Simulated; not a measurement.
# VF3K, HSE06: a self-consistent calculation at fixed positions

Program: an electronic-structure code (development build), plane waves with its own PAW datasets. The cell is strained, with displaced atoms. It was generated, and needn't be a real material.

## Input

Lengths are in Å, energies in eV and positions fractional. Keys for the starting density, mixing and convergence are left out.

```yaml
crystal:
  lattice:
    - [4.145081, -0.005362, 0.010774]
    - [-0.005362, 4.141563, 0.009738]
    - [0.010774, 0.009738, 4.133624]
  atoms:
    - { symbol: V, position: [0.522119, 0.497245, 0.503994], spin: 2.0 }
    - { symbol: F, position: [0.512205, 0.477622, 0.00739] }
    - { symbol: F, position: [0.071213, 0.531974, 0.447116] }
    - { symbol: F, position: [0.528011, 0.990931, 0.523884] }
    - { symbol: K, position: [0.988765, 0.030028, 0.015869] }
kpoints:
  mp_grid: { grid: [2, 2, 2], shift: [0, 0, 0] }
magnetization:
  spin_polarized: true
scf:
  occupations: { method: fermi_dirac, width: 0.033 }
hamiltonian:
  pseudopotentials: { kind: paw }
  xc: hse06
basis:
  ecutwfc: 420
```

## Result

The hybrid ran on the mesh above. Its free energy and density were then corrected to a 4×4×4 mesh, by adding the change that a PBE run showed between the two meshes.

- Free energy: -6880.6624 eV per cell, -1376.1325 eV per atom (its zero depends on the PAW datasets)
- Valence electrons: 43
- k-points at the start of the run: 8
- Spin: collinear
- Total spin moment of the cell: about 3.0 μB

Electrons near each atom are the smooth valence density's integral over a sphere (radii in Å: V 1.40, F 0.96, K 1.40). The spheres may overlap, only waves up to 11 Å⁻¹ are summed, and the values aren't ionic charges. The spin moments are the program's own, from other spheres that don't overlap.

| Atom | Electrons | Spin moment, μB |
|---|---|---|
| V 1 | 12.44 | 2.10 |
| F 2 | 6.78 | 0.03 |
| F 3 | 6.79 | 0.03 |
| F 4 | 6.78 | 0.03 |
| K 5 | 7.84 | 0.00 |

Long-wave Fourier components of the smooth valence density, as its integral over the cell times exp(-iG·r), in electrons:

| h k l | d, Å | Re | Im |
|---|---|---|---|
| 1 0 0 | 4.145 | -10.3 | 0.69 |
| 0 1 0 | 4.141 | -9.80 | -0.64 |
| 0 0 1 | 4.133 | -9.49 | -1.79 |
| 1 0 1 | 2.935 | 7.42 | -1.96 |
| 1 -1 0 | 2.934 | 7.66 | 1.41 |
| 0 1 1 | 2.933 | 7.53 | -0.76 |
| 1 1 0 | 2.926 | 8.76 | 2.75 |
| 1 0 -1 | 2.919 | 9.15 | 3.79 |
| 0 1 -1 | 2.919 | 7.13 | -5.03 |
| 1 1 1 | 2.396 | 10.8 | -2.50 |
| 1 -1 1 | 2.393 | 10.7 | -0.72 |
| 1 -1 -1 | 2.392 | 10.1 | -1.53 |
| 1 1 -1 | 2.380 | 9.03 | -2.69 |
| 2 0 0 | 2.072 | 19.6 | -6.61 |

This state isn't known to be the ground state. A hybrid can settle in a wrong state on a partly filled d or f shell, so these values are doubtful.
